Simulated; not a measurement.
# Tl2F6NaMoC, PBE: a self-consistent calculation at fixed positions

Program: an electronic-structure code (development build), plane waves with its own PAW datasets. The cell is a crystal's, with a point defect. It was generated, and needn't be a real material.

## Input

Lengths are in Å, energies in eV and positions fractional. Keys for the starting density, mixing and convergence are left out.

```yaml
crystal:
  lattice:
    - [0.005717, 4.316495, 4.337928]
    - [4.33754, -0.003833, 4.347478]
    - [4.338287, 4.326793, -0.004581]
  atoms:
    - { symbol: Tl, position: [0.253633, 0.243051, 0.25769] }
    - { symbol: Tl, position: [0.747199, 0.782303, 0.741987] }
    - { symbol: F, position: [0.748514, 0.247339, 0.242577] }
    - { symbol: F, position: [0.225158, 0.781039, 0.219854] }
    - { symbol: F, position: [0.232788, 0.7396, 0.775131] }
    - { symbol: F, position: [0.758627, 0.242822, 0.759911] }
    - { symbol: F, position: [0.246492, 0.229732, 0.760528] }
    - { symbol: F, position: [0.759845, 0.790991, 0.230748] }
    - { symbol: Na, position: [0.486641, 0.50692, 0.507377] }
    - { symbol: Mo, position: [0.037534, 0.992526, 0.000638] }
    - { symbol: C, position: [0.350368, 0.624319, 0.976057] }
kpoints:
  mp_grid: { grid: [4, 4, 4], shift: [0.5, 0.0, 0.0] }
magnetization:
  spin_polarized: false
scf:
  occupations: { method: fermi_dirac }
  lower_state_search: "off"
hamiltonian:
  pseudopotentials: { kind: paw }
  xc: pbe
basis:
  ecutwfc: 420
```

## Result

- Free energy: -34428.1360 eV per cell, -3129.8305 eV per atom (its zero depends on the PAW datasets)
- Energy extrapolated to zero smearing: -34428.0604 eV per cell
- Valence electrons: 95
- k-points at the start of the run: 32
- Spin: not polarised

Electrons near each atom are the smooth valence density's integral over a sphere (radii in Å: Tl 1.40, F 0.96, Na 1.40, Mo 1.40, C 1.06). The spheres may overlap, only waves up to 11 Å⁻¹ are summed, and the values aren't ionic charges.

| Atom | Electrons |
|---|---|
| Tl 1 | 11.24 |
| Tl 2 | 11.17 |
| F 3 | 6.68 |
| F 4 | 6.90 |
| F 5 | 6.86 |
| F 6 | 6.67 |
| F 7 | 6.73 |
| F 8 | 6.69 |
| Na 9 | 8.43 |
| Mo 10 | 13.34 |
| C 11 | 4.06 |

Long-wave Fourier components of the smooth valence density, as its integral over the cell times exp(-iG·r), in electrons:

| h k l | d, Å | Re | Im |
|---|---|---|---|
| 0 0 1 | 5.011 | 9.38 | 0.75 |
| 0 1 0 | 5.010 | 6.90 | 2.50 |
| 1 1 1 | 5.004 | 8.46 | -0.98 |
| 1 0 0 | 4.995 | 2.96 | -5.43 |
| 1 1 0 | 4.345 | 14.8 | 2.32 |
| 0 1 1 | 4.335 | 9.08 | 2.63 |
| 1 0 1 | 4.324 | 10.0 | -6.01 |
| 1 2 1 | 3.071 | 15.8 | -2.55 |
| 0 1 -1 | 3.070 | 16.5 | 4.72 |
| 1 0 -1 | 3.067 | 16.0 | -3.48 |
| 1 1 2 | 3.064 | 20.3 | -3.34 |
| 2 1 1 | 3.060 | 16.2 | -5.09 |
| 1 -1 0 | 3.059 | 17.0 | 0.83 |
| 1 2 0 | 2.621 | -7.69 | 0.76 |

This state isn't known to be the ground state.
